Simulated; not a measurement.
# Mg8Er4, PBE: a self-consistent calculation at fixed positions

Program: an electronic-structure code (development build), plane waves with its own PAW datasets. The cell is strained, with displaced atoms. It was generated, and needn't be a real material.

## Input

Lengths are in Å, energies in eV and positions fractional. Keys for the starting density, mixing and convergence are left out.

```yaml
crystal:
  lattice:
    - [3.065703, 5.113489, 0.022397]
    - [-3.152941, 5.163855, 0.00479]
    - [0.028465, 0.025375, 9.596223]
  atoms:
    - { symbol: Mg, position: [0.82266, 0.844173, 0.24753] }
    - { symbol: Mg, position: [0.155893, 0.666808, 0.753411] }
    - { symbol: Mg, position: [0.320702, 0.84571, 0.24042] }
    - { symbol: Mg, position: [0.164336, 0.163822, 0.738153] }
    - { symbol: Mg, position: [0.83991, 0.327712, 0.240524] }
    - { symbol: Mg, position: [0.66591, 0.19051, 0.755968] }
    - { symbol: Mg, position: [0.003315, 0.989665, 0.004022] }
    - { symbol: Mg, position: [0.991376, 0.002574, 0.494279] }
    - { symbol: Er, position: [0.333781, 0.32694, 0.057907] }
    - { symbol: Er, position: [0.656839, 0.670601, 0.560981] }
    - { symbol: Er, position: [0.325149, 0.342864, 0.436966] }
    - { symbol: Er, position: [0.668469, 0.67308, 0.940719] }
kpoints:
  mp_grid: { grid: [4, 4, 2], shift: [0.0, 0.5, 0.5] }
magnetization:
  spin_polarized: false
scf:
  occupations: { method: fermi_dirac }
  lower_state_search: "off"
hamiltonian:
  pseudopotentials: { kind: paw }
  xc: pbe
basis:
  ecutwfc: 420
```

## Result

- Free energy: -63736.3064 eV per cell, -5311.3589 eV per atom (its zero depends on the PAW datasets)
- Energy extrapolated to zero smearing: -63735.1451 eV per cell
- Valence electrons: 168
- k-points at the start of the run: 16
- Spin: not polarised

Electrons near each atom are the smooth valence density's integral over a sphere (radii in Å: Mg 1.40, Er 1.40). The spheres may overlap, only waves up to 11 Å⁻¹ are summed, and the values aren't ionic charges.

| Atom | Electrons |
|---|---|
| Mg 1 | 8.98 |
| Mg 2 | 8.96 |
| Mg 3 | 8.98 |
| Mg 4 | 8.96 |
| Mg 5 | 8.97 |
| Mg 6 | 8.96 |
| Mg 7 | 9.00 |
| Mg 8 | 8.97 |
| Er 9 | 19.94 |
| Er 10 | 19.93 |
| Er 11 | 19.93 |
| Er 12 | 19.94 |

Long-wave Fourier components of the smooth valence density, as its integral over the cell times exp(-iG·r), in electrons:

| h k l | d, Å | Re | Im |
|---|---|---|---|
| 0 0 1 | 9.596 | 1.49 | -0.67 |
| 0 1 0 | 5.359 | -10.3 | -0.06 |
| 1 0 0 | 5.281 | -10.4 | -0.52 |
| 1 1 0 | 5.138 | -11.2 | 0.01 |
| 0 0 2 | 4.798 | 19.1 | -1.82 |
| 0 1 -1 | 4.684 | 10.3 | 2.62 |
| 0 1 1 | 4.675 | -7.65 | -1.98 |
| 1 0 1 | 4.642 | -9.20 | 0.14 |
| 1 0 -1 | 4.612 | 8.86 | 1.97 |
| 1 1 1 | 4.540 | 7.76 | 1.14 |
| 1 1 -1 | 4.520 | -9.87 | 0.33 |
| 0 1 -2 | 3.579 | -15.1 | 3.70 |
| 0 1 2 | 3.571 | -15.7 | 0.36 |
| 1 0 2 | 3.565 | -16.8 | -0.13 |

This state isn't known to be the ground state.
